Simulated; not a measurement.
# F8Te2Ag4, PBE: a self-consistent calculation at fixed positions

Program: an electronic-structure code (development build), plane waves with its own PAW datasets. The cell is a known structure type with other elements put in, then strained and with its atoms displaced. It was generated, and needn't be a real material.

## Input

Lengths are in Å, energies in eV and positions fractional. Keys for the starting density, mixing and convergence are left out.

```yaml
crystal:
  lattice:
    - [-3.216334, 5.644767, -0.030071]
    - [3.204104, -0.044752, 6.948458]
    - [3.179428, 5.623265, -0.024276]
  atoms:
    - { symbol: F, position: [0.80246, 0.116849, 0.230806] }
    - { symbol: F, position: [0.295318, 0.091863, 0.133792] }
    - { symbol: F, position: [0.144893, 0.387575, 0.287215] }
    - { symbol: F, position: [0.22635, 0.400345, 0.819203] }
    - { symbol: F, position: [0.198691, 0.903909, 0.72697] }
    - { symbol: F, position: [0.702212, 0.888861, 0.844275] }
    - { symbol: F, position: [0.864826, 0.598507, 0.698178] }
    - { symbol: F, position: [0.741102, 0.608083, 0.196041] }
    - { symbol: Te, position: [0.138203, 0.242236, 0.132714] }
    - { symbol: Te, position: [0.867643, 0.735666, 0.856917] }
    - { symbol: Ag, position: [0.464404, 0.259326, 0.438319] }
    - { symbol: Ag, position: [0.796618, 0.230434, 0.814439] }
    - { symbol: Ag, position: [0.547616, 0.751846, 0.549034] }
    - { symbol: Ag, position: [0.181716, 0.743431, 0.191184] }
kpoints:
  mp_grid: { grid: [4, 3, 4], shift: [0.0, 0.0, 0.5] }
magnetization:
  spin_polarized: false
scf:
  occupations: { method: fermi_dirac }
  lower_state_search: "off"
hamiltonian:
  pseudopotentials: { kind: paw }
  xc: pbe
basis:
  ecutwfc: 420
```

## Result

- Free energy: -50767.4242 eV per cell, -3626.2446 eV per atom (its zero depends on the PAW datasets)
- Energy extrapolated to zero smearing: -50767.3612 eV per cell
- Valence electrons: 164
- k-points at the start of the run: 24
- Spin: not polarised

Electrons near each atom are the smooth valence density's integral over a sphere (radii in Å: F 0.96, Te 1.40, Ag 1.40). The spheres may overlap, only waves up to 11 Å⁻¹ are summed, and the values aren't ionic charges.

| Atom | Electrons |
|---|---|
| F 1 | 6.76 |
| F 2 | 6.90 |
| F 3 | 6.95 |
| F 4 | 6.77 |
| F 5 | 6.76 |
| F 6 | 6.82 |
| F 7 | 7.00 |
| F 8 | 6.78 |
| Te 9 | 16.33 |
| Te 10 | 16.26 |
| Ag 11 | 17.84 |
| Ag 12 | 17.84 |
| Ag 13 | 17.83 |
| Ag 14 | 17.86 |

Long-wave Fourier components of the smooth valence density, as its integral over the cell times exp(-iG·r), in electrons:

| h k l | d, Å | Re | Im |
|---|---|---|---|
| 0 1 0 | 6.945 | 0.10 | -0.12 |
| 1 0 1 | 5.634 | -0.34 | -0.14 |
| 1 -1 0 | 5.188 | 4.62 | -0.75 |
| 1 0 0 | 5.165 | 5.76 | 1.41 |
| 0 0 1 | 5.157 | 6.98 | -0.77 |
| 0 1 1 | 5.145 | -8.36 | -1.25 |
| 1 -1 1 | 4.396 | -6.94 | -0.04 |
| 1 1 1 | 4.355 | 2.87 | -1.03 |
| 1 -2 0 | 3.574 | -17.5 | 1.08 |
| 0 1 -1 | 3.560 | 17.8 | -4.43 |
| 1 1 0 | 3.552 | -14.5 | 1.65 |
| 0 2 1 | 3.549 | -11.6 | -3.28 |
| 0 2 0 | 3.473 | -63.7 | -5.30 |
| 1 -1 -1 | 3.198 | 1.63 | 2.64 |

This state isn't known to be the ground state.
